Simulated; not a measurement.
# Mg2Ti2, a composed functional: a self-consistent calculation at fixed positions

Program: an electronic-structure code (development build), plane waves with its own PAW datasets. The cell is a known structure type with other elements put in, at an estimated volume. It was generated, and needn't be a real material.

## Input

Lengths are in Å, energies in eV and positions fractional. Keys for the starting density, mixing and convergence are left out.

```yaml
crystal:
  lattice:
    - [4.150938, 0.0, 0.0]
    - [0.0, 4.150938, 0.0]
    - [0.0, 0.0, 4.199227]
  atoms:
    - { symbol: Mg, position: [0.0, 0.5, 0.5] }
    - { symbol: Mg, position: [0.5, 0.0, 0.5] }
    - { symbol: Ti, position: [0.0, 0.0, 0.0] }
    - { symbol: Ti, position: [0.5, 0.5, 0.0] }
kpoints:
  mp_grid: { grid: [4, 4, 4], shift: [0.5, 0.5, 0.5] }
magnetization:
  spin_polarized: false
scf:
  occupations: { method: fermi_dirac, width: 0.0513 }
  lower_state_search: "off"
hamiltonian:
  pseudopotentials: { kind: paw }
  xc: { exchange: { slater: 0.44, pbe: 0.56 }, correlation: pbe }
basis:
  ecutwfc: 420
```

## Result

- Free energy: -8751.9633 eV per cell, -2187.9908 eV per atom (its zero depends on the PAW datasets)
- Energy extrapolated to zero smearing: -8751.9448 eV per cell
- Valence electrons: 44
- k-points at the start of the run: 6
- Spin: not polarised

Electrons near each atom are the smooth valence density's integral over a sphere (radii in Å: Mg 1.40, Ti 1.40). The spheres may overlap, only waves up to 11 Å⁻¹ are summed, and the values aren't ionic charges.

| Atom | Electrons |
|---|---|
| Mg 1 | 9.22 |
| Mg 2 | 9.22 |
| Ti 3 | 10.79 |
| Ti 4 | 10.79 |

Long-wave Fourier components of the smooth valence density, as its integral over the cell times exp(-iG·r), in electrons:

| h k l | d, Å | Re | Im |
|---|---|---|---|
| 0 0 1 | 4.199 | 1.82 | 0.00 |
| 1 1 0 | 2.935 | 0.03 | 0.00 |
| 1 -1 0 | 2.935 | 0.03 | 0.00 |
| 1 1 1 | 2.406 | 24.5 | 0.00 |
| 1 1 -1 | 2.406 | 24.5 | 0.00 |
| 1 -1 1 | 2.406 | 24.5 | 0.00 |
| 1 -1 -1 | 2.406 | 24.5 | 0.00 |
| 0 0 2 | 2.100 | 22.2 | 0.00 |
| 0 2 0 | 2.075 | 21.8 | 0.00 |
| 2 0 0 | 2.075 | 21.8 | 0.00 |
| 0 2 1 | 1.861 | -2.16 | 0.00 |
| 0 2 -1 | 1.861 | -2.16 | 0.00 |
| 2 0 1 | 1.861 | -2.16 | 0.00 |
| 2 0 -1 | 1.861 | -2.16 | 0.00 |

This state isn't known to be the ground state.
